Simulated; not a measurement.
# Se4Nb2Na2, r2SCAN with spin-orbit coupling: a self-consistent calculation at fixed positions

Program: an electronic-structure code (development build), plane waves with its own PAW datasets. The cell is strained, with displaced atoms. It was generated, and needn't be a real material.

## Input

Lengths are in Å, energies in eV and positions fractional. Keys for the starting density, mixing and convergence are left out.

```yaml
crystal:
  lattice:
    - [1.75616, 3.049515, -0.001671]
    - [-1.749947, 3.045928, 0.002676]
    - [-0.019217, 0.002567, 15.478338]
  atoms:
    - { symbol: Se, position: [0.319805, 0.384221, 0.130572] }
    - { symbol: Se, position: [0.690807, 0.671224, 0.639341] }
    - { symbol: Se, position: [0.344665, 0.320227, 0.351932] }
    - { symbol: Se, position: [0.662358, 0.661466, 0.868161] }
    - { symbol: Nb, position: [0.993994, 0.974397, 0.253885], spin: 1, spin_axis: [-0.00124, 0.00017, 1.0] }
    - { symbol: Nb, position: [0.001805, 0.021677, 0.752326], spin: 1, spin_axis: [-0.00124, 0.00017, 1.0] }
    - { symbol: Na, position: [0.967685, 0.042848, 0.991219] }
    - { symbol: Na, position: [0.971437, 0.010063, 0.4959] }
kpoints:
  mp_grid: { grid: [6, 6, 2], shift: [0.0, 0.0, 0.5] }
magnetization:
  noncollinear: true
  spin_orbit: true
scf:
  occupations: { method: fermi_dirac }
hamiltonian:
  pseudopotentials: { kind: paw_fr }
  xc: r2scan
basis:
  ecutwfc: 500
```

## Result

- Free energy: -34001.6028 eV per cell, -4250.2004 eV per atom (its zero depends on the PAW datasets)
- Energy extrapolated to zero smearing: -34001.5976 eV per cell
- Valence electrons: 108
- k-points at the start of the run: 72
- Spin: spinor wavefunctions, with every site's spin moment under 0.01 μB

Electrons near each atom are the smooth valence density's integral over a sphere (radii in Å: Se 1.40, Nb 1.40, Na 1.40). The spheres may overlap, only waves up to 11 Å⁻¹ are summed, and the values aren't ionic charges.

| Atom | Electrons |
|---|---|
| Se 1 | 15.11 |
| Se 2 | 15.19 |
| Se 3 | 15.36 |
| Se 4 | 15.21 |
| Nb 5 | 11.32 |
| Nb 6 | 11.17 |
| Na 7 | 8.34 |
| Na 8 | 8.26 |

Long-wave Fourier components of the smooth valence density, as the integral over the cell of the density times exp(-iG·r), in electrons:

| h k l | d, Å | Re | Im |
|---|---|---|---|
| 0 0 1 | 15.478 | 1.77 | -0.20 |
| 0 0 2 | 7.739 | -15.8 | 1.83 |
| 0 0 3 | 5.159 | 3.56 | 2.47 |
| 0 0 4 | 3.870 | -16.0 | -1.84 |
| 0 0 5 | 3.096 | -8.63 | 1.34 |
| 1 1 0 | 3.048 | 5.99 | 2.48 |
| 1 0 0 | 3.042 | 6.17 | 3.28 |
| 0 1 0 | 3.037 | 2.61 | -0.29 |
| 1 1 1 | 2.990 | 33.4 | -3.09 |
| 1 1 -1 | 2.990 | -28.6 | 1.01 |
| 1 0 -1 | 2.986 | 27.8 | -2.61 |
| 1 0 1 | 2.984 | -29.6 | -0.17 |
| 0 1 1 | 2.981 | -28.9 | 1.35 |
| 0 1 -1 | 2.978 | 21.5 | -1.96 |

This state isn't known to be the ground state.
